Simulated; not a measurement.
# F11Hf2VNa, PBE: a self-consistent calculation at fixed positions

Program: an electronic-structure code (development build), plane waves with its own PAW datasets. The cell is strained, with displaced atoms. It was generated, and needn't be a real material.

## Input

Lengths are in Å, energies in eV and positions fractional. Keys for the starting density, mixing and convergence are left out.

```yaml
crystal:
  lattice:
    - [4.571636, 3.46422, -0.024357]
    - [4.5943, -3.494749, -0.02053]
    - [3.460396, -0.007479, -7.057873]
  atoms:
    - { symbol: F, position: [0.24145, 0.275476, 0.891339] }
    - { symbol: F, position: [0.753338, 0.743587, 0.122733] }
    - { symbol: Hf, position: [0.455749, 0.528478, 0.776959] }
    - { symbol: Hf, position: [0.469722, 0.534754, 0.227952] }
    - { symbol: V, position: [0.994979, 0.9649, 0.502115] }
    - { symbol: F, position: [0.559152, 0.48058, 0.476933] }
    - { symbol: F, position: [0.238749, 0.796485, 0.681134] }
    - { symbol: F, position: [0.184134, 0.770701, 0.316898] }
    - { symbol: F, position: [0.796436, 0.222468, 0.298763] }
    - { symbol: F, position: [0.816098, 0.195571, 0.685099] }
    - { symbol: F, position: [0.292259, 0.658156, 0.017523] }
    - { symbol: F, position: [0.662611, 0.336983, 0.00186] }
    - { symbol: Na, position: [0.984154, 0.027242, 0.997335] }
    - { symbol: F, position: [0.250732, 0.247049, 0.338784] }
    - { symbol: F, position: [0.772883, 0.746331, 0.643734] }
kpoints:
  mp_grid: { grid: [4, 4, 3], shift: [0.5, 0.0, 0.0] }
magnetization:
  spin_polarized: false
scf:
  occupations: { method: fermi_dirac }
  lower_state_search: "off"
hamiltonian:
  pseudopotentials: { kind: paw }
  xc: pbe
basis:
  ecutwfc: 420
```

## Result

- Free energy: -44749.5980 eV per cell, -2983.3065 eV per atom (its zero depends on the PAW datasets)
- Energy extrapolated to zero smearing: -44749.3993 eV per cell
- Valence electrons: 151
- k-points at the start of the run: 24
- Spin: not polarised

Electrons near each atom are the smooth valence density's integral over a sphere (radii in Å: F 0.96, Hf 1.40, V 1.40, Na 1.40). The spheres may overlap, only waves up to 11 Å⁻¹ are summed, and the values aren't ionic charges.

| Atom | Electrons |
|---|---|
| F 1 | 6.76 |
| F 2 | 6.72 |
| Hf 3 | 24.39 |
| Hf 4 | 24.22 |
| V 5 | 12.43 |
| F 6 | 6.73 |
| F 7 | 6.84 |
| F 8 | 6.81 |
| F 9 | 6.69 |
| F 10 | 6.67 |
| F 11 | 6.79 |
| F 12 | 6.72 |
| Na 13 | 8.48 |
| F 14 | 6.71 |
| F 15 | 6.76 |

Long-wave Fourier components of the smooth valence density, as its integral over the cell times exp(-iG·r), in electrons:

| h k l | d, Å | Re | Im |
|---|---|---|---|
| 0 0 1 | 7.041 | 2.61 | -2.87 |
| 0 1 0 | 5.325 | -33.6 | 8.71 |
| 1 0 0 | 5.292 | -26.3 | -7.40 |
| 0 1 1 | 4.994 | -14.0 | -0.69 |
| 1 0 1 | 4.972 | -10.9 | -2.68 |
| 1 1 1 | 4.529 | -2.70 | 0.26 |
| 1 1 0 | 4.105 | 74.7 | 4.15 |
| 0 1 -1 | 3.759 | -10.6 | -5.71 |
| 1 0 -1 | 3.745 | -10.4 | -5.11 |
| 1 1 2 | 3.569 | -19.0 | 2.37 |
| 0 0 2 | 3.520 | -21.7 | -0.18 |
| 1 -1 0 | 3.479 | 51.5 | 13.8 |
| 0 1 2 | 3.424 | 57.6 | -9.90 |
| 1 0 2 | 3.419 | 57.3 | 7.82 |

This state isn't known to be the ground state.
